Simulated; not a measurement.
# SbO6EuBa, PBE: a self-consistent calculation at fixed positions

Program: an electronic-structure code (development build), plane waves with its own PAW datasets. The cell is a crystal's, with a point defect. It was generated, and needn't be a real material.

## Input

Lengths are in Å, energies in eV and positions fractional. Keys for the starting density, mixing and convergence are left out.

```yaml
crystal:
  lattice:
    - [0.09235, 4.221476, 4.277976]
    - [4.255062, 0.057491, 4.312835]
    - [4.196687, 4.19796, 0.115867]
  atoms:
    - { symbol: Sb, position: [0.992379, 0.027483, 0.979143] }
    - { symbol: O, position: [0.764129, 0.22829, 0.249695] }
    - { symbol: O, position: [0.252391, 0.772239, 0.222106] }
    - { symbol: O, position: [0.233073, 0.766592, 0.770993] }
    - { symbol: O, position: [0.787245, 0.207375, 0.768288] }
    - { symbol: O, position: [0.223946, 0.234453, 0.751622] }
    - { symbol: O, position: [0.736421, 0.763986, 0.242219] }
    - { symbol: Eu, position: [0.524035, 0.496279, 0.51123] }
    - { symbol: Ba, position: [0.756186, 0.732749, 0.754699] }
kpoints:
  mp_grid: { grid: [4, 4, 4], shift: [0.5, 0.0, 0.5] }
magnetization:
  spin_polarized: false
scf:
  occupations: { method: fermi_dirac }
  lower_state_search: "off"
hamiltonian:
  pseudopotentials: { kind: paw }
  xc: pbe
total_charge: 1
basis:
  ecutwfc: 420
```

## Result

- Free energy: -24607.2559 eV per cell, -2734.1395 eV per atom (its zero depends on the PAW datasets)
- Energy extrapolated to zero smearing: -24606.9007 eV per cell
- Valence electrons: 77
- k-points at the start of the run: 32
- Spin: not polarised

Electrons near each atom are the smooth valence density's integral over a sphere (radii in Å: Sb 1.40, O 0.95, Eu 1.40, Ba 1.40). The spheres may overlap, only waves up to 11 Å⁻¹ are summed, and the values aren't ionic charges.

| Atom | Electrons |
|---|---|
| Sb 1 | 14.30 |
| O 2 | 5.59 |
| O 3 | 5.47 |
| O 4 | 5.58 |
| O 5 | 5.80 |
| O 6 | 5.64 |
| O 7 | 5.54 |
| Eu 8 | 14.90 |
| Ba 9 | 7.31 |

Long-wave Fourier components of the smooth valence density, as its integral over the cell times exp(-iG·r), in electrons:

| h k l | d, Å | Re | Im |
|---|---|---|---|
| 1 1 1 | 4.950 | 1.67 | -3.53 |
| 0 1 0 | 4.861 | 2.21 | 3.95 |
| 1 0 0 | 4.808 | 1.57 | 8.50 |
| 0 0 1 | 4.773 | 1.26 | 8.52 |
| 1 1 0 | 4.235 | 27.7 | -5.03 |
| 1 0 1 | 4.180 | 27.4 | 1.53 |
| 0 1 1 | 4.178 | 27.7 | 0.30 |
| 1 2 1 | 3.029 | 12.9 | -3.48 |
| 2 1 1 | 3.004 | 12.7 | -4.13 |
| 1 1 2 | 2.966 | 12.3 | 1.13 |
| 0 1 -1 | 2.947 | 12.5 | -0.75 |
| 1 -1 0 | 2.944 | 12.7 | 2.49 |
| 1 0 -1 | 2.922 | 12.4 | -4.44 |
| 2 2 1 | 2.589 | -1.60 | 3.85 |

This state isn't known to be the ground state.
